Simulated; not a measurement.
# Cu4O4K4, PBE +U: a self-consistent calculation at fixed positions

Program: an electronic-structure code (development build), plane waves with its own PAW datasets. The cell is strained, with displaced atoms. It was generated, and needn't be a real material.

## Input

Lengths are in Å, energies in eV and positions fractional. Keys for the starting density, mixing and convergence are left out.

```yaml
crystal:
  lattice:
    - [0.039356, -0.082359, 5.416294]
    - [4.814896, -4.771938, 2.812746]
    - [4.624473, 4.620871, -2.745102]
  atoms:
    - { symbol: Cu, position: [0.165402, 0.975518, 0.28129] }
    - { symbol: Cu, position: [0.175276, 0.70929, 0.011467] }
    - { symbol: Cu, position: [0.894866, 0.992936, 0.708335] }
    - { symbol: Cu, position: [0.83676, 0.288276, 0.982058] }
    - { symbol: O, position: [0.000949, 0.276345, 0.294108] }
    - { symbol: O, position: [0.306578, 0.72786, 0.283485] }
    - { symbol: O, position: [0.019238, 0.710948, 0.709457] }
    - { symbol: O, position: [0.742774, 0.268483, 0.741415] }
    - { symbol: K, position: [0.517798, 0.692775, 0.696014] }
    - { symbol: K, position: [0.162294, 0.311951, 0.701789] }
    - { symbol: K, position: [0.480421, 0.323174, 0.306713] }
    - { symbol: K, position: [0.783812, 0.702101, 0.317575] }
kpoints:
  mp_grid: { grid: [4, 3, 3], shift: [0.5, 0.0, 0.0] }
magnetization:
  spin_polarized: true
scf:
  occupations: { method: gaussian, width: 0.0135 }
hamiltonian:
  pseudopotentials: { kind: paw }
  xc: pbe
  hubbard:
    projectors: all-electron-ortho-atomic
    sites: [{ species: Cu, l: d, u_eff: 2.56 }]
basis:
  ecutwfc: 420
```

## Result

- Free energy: -34920.0641 eV per cell, -2910.0053 eV per atom (its zero depends on the PAW datasets)
- Energy extrapolated to zero smearing: -34920.0641 eV per cell
- Valence electrons: 136
- k-points at the start of the run: 18
- Spin: collinear, with every site's spin moment under 0.01 μB

Electrons near each atom are the smooth valence density's integral over a sphere (radii in Å: Cu 1.40, O 0.95, K 1.40). The spheres may overlap, only waves up to 11 Å⁻¹ are summed, and the values aren't ionic charges.

| Atom | Electrons |
|---|---|
| Cu 1 | 19.31 |
| Cu 2 | 19.03 |
| Cu 3 | 18.88 |
| Cu 4 | 19.66 |
| O 5 | 5.55 |
| O 6 | 5.81 |
| O 7 | 5.60 |
| O 8 | 5.84 |
| K 9 | 7.87 |
| K 10 | 7.90 |
| K 11 | 7.86 |
| K 12 | 7.93 |

Long-wave Fourier components of the smooth valence density, as the integral over the cell of the density times exp(-iG·r), in electrons:

| h k l | d, Å | Re | Im |
|---|---|---|---|
| 0 1 0 | 6.733 | 11.4 | 3.84 |
| 0 0 1 | 6.521 | 12.0 | 0.95 |
| 1 1 -1 | 4.742 | 41.4 | -2.16 |
| 1 1 0 | 4.724 | 47.7 | -6.29 |
| 0 1 1 | 4.718 | -6.30 | -2.77 |
| 1 0 -1 | 4.668 | 38.3 | -9.05 |
| 0 1 -1 | 4.652 | -17.0 | -1.60 |
| 1 0 0 | 4.619 | 38.5 | -4.40 |
| 1 2 0 | 3.393 | -0.92 | 0.18 |
| 1 2 -1 | 3.387 | -10.0 | 2.21 |
| 0 2 0 | 3.366 | -31.5 | 6.19 |
| 1 1 -2 | 3.312 | -10.9 | 5.01 |
| 1 -1 -1 | 3.307 | -9.65 | -1.73 |
| 1 0 -2 | 3.298 | -5.24 | 7.06 |

This state isn't known to be the ground state.
